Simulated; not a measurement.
# Pd4Sb4Se4, PBE: a self-consistent calculation at fixed positions

Program: an electronic-structure code (development build), plane waves with its own PAW datasets. The cell is strained, with displaced atoms. It was generated, and needn't be a real material.

## Input

Lengths are in Å, energies in eV and positions fractional. Keys for the starting density, mixing and convergence are left out.

```yaml
crystal:
  lattice:
    - [6.306287, -0.052091, -0.055515]
    - [-0.052091, 6.157133, -0.064982]
    - [-0.055515, -0.064982, 6.180838]
  atoms:
    - { symbol: Pd, position: [0.972682, 0.026436, 0.994406] }
    - { symbol: Pd, position: [0.486909, 0.981437, 0.469099] }
    - { symbol: Pd, position: [0.469371, 0.480011, 0.023076] }
    - { symbol: Pd, position: [0.01069, 0.512287, 0.502393] }
    - { symbol: Sb, position: [0.633499, 0.626008, 0.645999] }
    - { symbol: Sb, position: [0.857734, 0.392823, 0.122245] }
    - { symbol: Sb, position: [0.117004, 0.850794, 0.370618] }
    - { symbol: Sb, position: [0.373894, 0.095231, 0.866939] }
    - { symbol: Se, position: [0.376883, 0.40926, 0.380463] }
    - { symbol: Se, position: [0.11718, 0.61731, 0.898326] }
    - { symbol: Se, position: [0.859625, 0.108573, 0.625556] }
    - { symbol: Se, position: [0.624218, 0.884553, 0.146442] }
kpoints:
  mp_grid: { grid: [3, 3, 3], shift: [0.5, 0.0, 0.0] }
magnetization:
  spin_polarized: false
scf:
  occupations: { method: fermi_dirac, width: 0.0606 }
  lower_state_search: "off"
hamiltonian:
  pseudopotentials: { kind: paw }
  xc: pbe
basis:
  ecutwfc: 420
```

## Result

- Free energy: -75708.1572 eV per cell, -6309.0131 eV per atom (its zero depends on the PAW datasets)
- Energy extrapolated to zero smearing: -75708.1229 eV per cell
- Valence electrons: 196
- k-points at the start of the run: 14
- Spin: not polarised

Electrons near each atom are the smooth valence density's integral over a sphere (radii in Å: Pd 1.40, Sb 1.40, Se 1.40). The spheres may overlap, only waves up to 11 Å⁻¹ are summed, and the values aren't ionic charges.

| Atom | Electrons |
|---|---|
| Pd 1 | 17.54 |
| Pd 2 | 17.67 |
| Pd 3 | 17.62 |
| Pd 4 | 17.64 |
| Sb 5 | 13.13 |
| Sb 6 | 13.23 |
| Sb 7 | 13.27 |
| Sb 8 | 13.11 |
| Se 9 | 15.20 |
| Se 10 | 15.12 |
| Se 11 | 15.06 |
| Se 12 | 15.24 |

Long-wave Fourier components of the smooth valence density, as its integral over the cell times exp(-iG·r), in electrons:

| h k l | d, Å | Re | Im |
|---|---|---|---|
| 1 0 0 | 6.305 | -0.66 | 0.60 |
| 0 0 1 | 6.179 | 0.94 | -5.63 |
| 0 1 0 | 6.155 | -1.82 | 5.03 |
| 1 0 -1 | 4.453 | 3.31 | -7.11 |
| 1 -1 0 | 4.442 | -4.77 | 9.51 |
| 0 1 -1 | 4.408 | -3.32 | -6.91 |
| 1 0 1 | 4.374 | -0.01 | 9.11 |
| 1 1 0 | 4.367 | 0.43 | 10.4 |
| 0 1 1 | 4.315 | 2.43 | -1.53 |
| 1 1 -1 | 3.614 | 16.1 | -0.64 |
| 1 -1 1 | 3.611 | 20.7 | 1.49 |
| 1 -1 -1 | 3.602 | 17.4 | 0.30 |
| 1 1 1 | 3.521 | 23.0 | 2.13 |
| 2 0 0 | 3.152 | 43.7 | 8.71 |

This state isn't known to be the ground state.
